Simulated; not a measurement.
# NdSb2O4Br, a composed functional: a self-consistent calculation at fixed positions

Program: an electronic-structure code (development build), plane waves with its own PAW datasets. The cell is a known structure type with other elements put in, then strained and with its atoms displaced. It was generated, and needn't be a real material.

## Input

Lengths are in Å, energies in eV and positions fractional. Keys for the starting density, mixing and convergence are left out.

```yaml
crystal:
  lattice:
    - [3.701431, -0.009925, 0.007449]
    - [-0.009925, 3.744611, 0.02058]
    - [0.017484, 0.048308, 8.760415]
  atoms:
    - { symbol: Nd, position: [0.017565, 0.004377, 0.01139] }
    - { symbol: Sb, position: [0.497372, 0.490471, 0.721354] }
    - { symbol: Sb, position: [0.519382, 0.484, 0.263875] }
    - { symbol: O, position: [0.491881, 0.994244, 0.827045] }
    - { symbol: O, position: [0.996117, 0.509012, 0.825709] }
    - { symbol: O, position: [0.495142, 0.971097, 0.166365] }
    - { symbol: O, position: [0.014034, 0.4913, 0.140702] }
    - { symbol: Br, position: [0.998301, 0.005632, 0.500117] }
kpoints:
  mp_grid: { grid: [5, 5, 2], shift: [0.5, 0.0, 0.0] }
magnetization:
  spin_polarized: false
scf:
  occupations: { method: fermi_dirac }
  lower_state_search: "off"
hamiltonian:
  pseudopotentials: { kind: paw }
  xc: { exchange: b88, correlation: vwn5 }
basis:
  ecutwfc: 420
```

## Result

- Free energy: -25696.6961 eV per cell, -3212.0870 eV per atom (its zero depends on the PAW datasets)
- Energy extrapolated to zero smearing: -25696.4452 eV per cell
- Valence electrons: 75
- k-points at the start of the run: 26
- Spin: not polarised

Electrons near each atom are the smooth valence density's integral over a sphere (radii in Å: Nd 1.40, Sb 1.40, O 0.95, Br 1.40). The spheres may overlap, only waves up to 11 Å⁻¹ are summed, and the values aren't ionic charges.

| Atom | Electrons |
|---|---|
| Nd 1 | 11.86 |
| Sb 2 | 13.29 |
| Sb 3 | 13.25 |
| O 4 | 5.81 |
| O 5 | 5.82 |
| O 6 | 5.89 |
| O 7 | 5.88 |
| Br 8 | 6.17 |

Long-wave Fourier components of the smooth valence density, as the integral over the cell of the density times exp(-iG·r), in electrons:

| h k l | d, Å | Re | Im |
|---|---|---|---|
| 0 0 1 | 8.760 | 14.4 | -0.19 |
| 0 0 2 | 4.380 | -17.1 | -4.40 |
| 0 1 0 | 3.744 | -8.02 | -0.91 |
| 1 0 0 | 3.701 | -8.02 | -0.53 |
| 0 1 1 | 3.457 | 5.96 | -0.27 |
| 0 1 -1 | 3.429 | 6.48 | 1.48 |
| 1 0 1 | 3.414 | 8.30 | -1.36 |
| 1 0 -1 | 3.405 | 6.46 | -1.37 |
| 0 0 3 | 2.920 | -7.06 | -3.73 |
| 0 1 2 | 2.862 | 23.9 | 1.73 |
| 1 0 2 | 2.833 | 25.3 | -1.13 |
| 0 1 -2 | 2.831 | 23.4 | -0.80 |
| 1 0 -2 | 2.821 | 26.6 | -1.48 |
| 1 -1 0 | 2.639 | 6.80 | -1.63 |

This state isn't known to be the ground state. Spin polarisation was switched off, and a magnetic state may lie much lower.
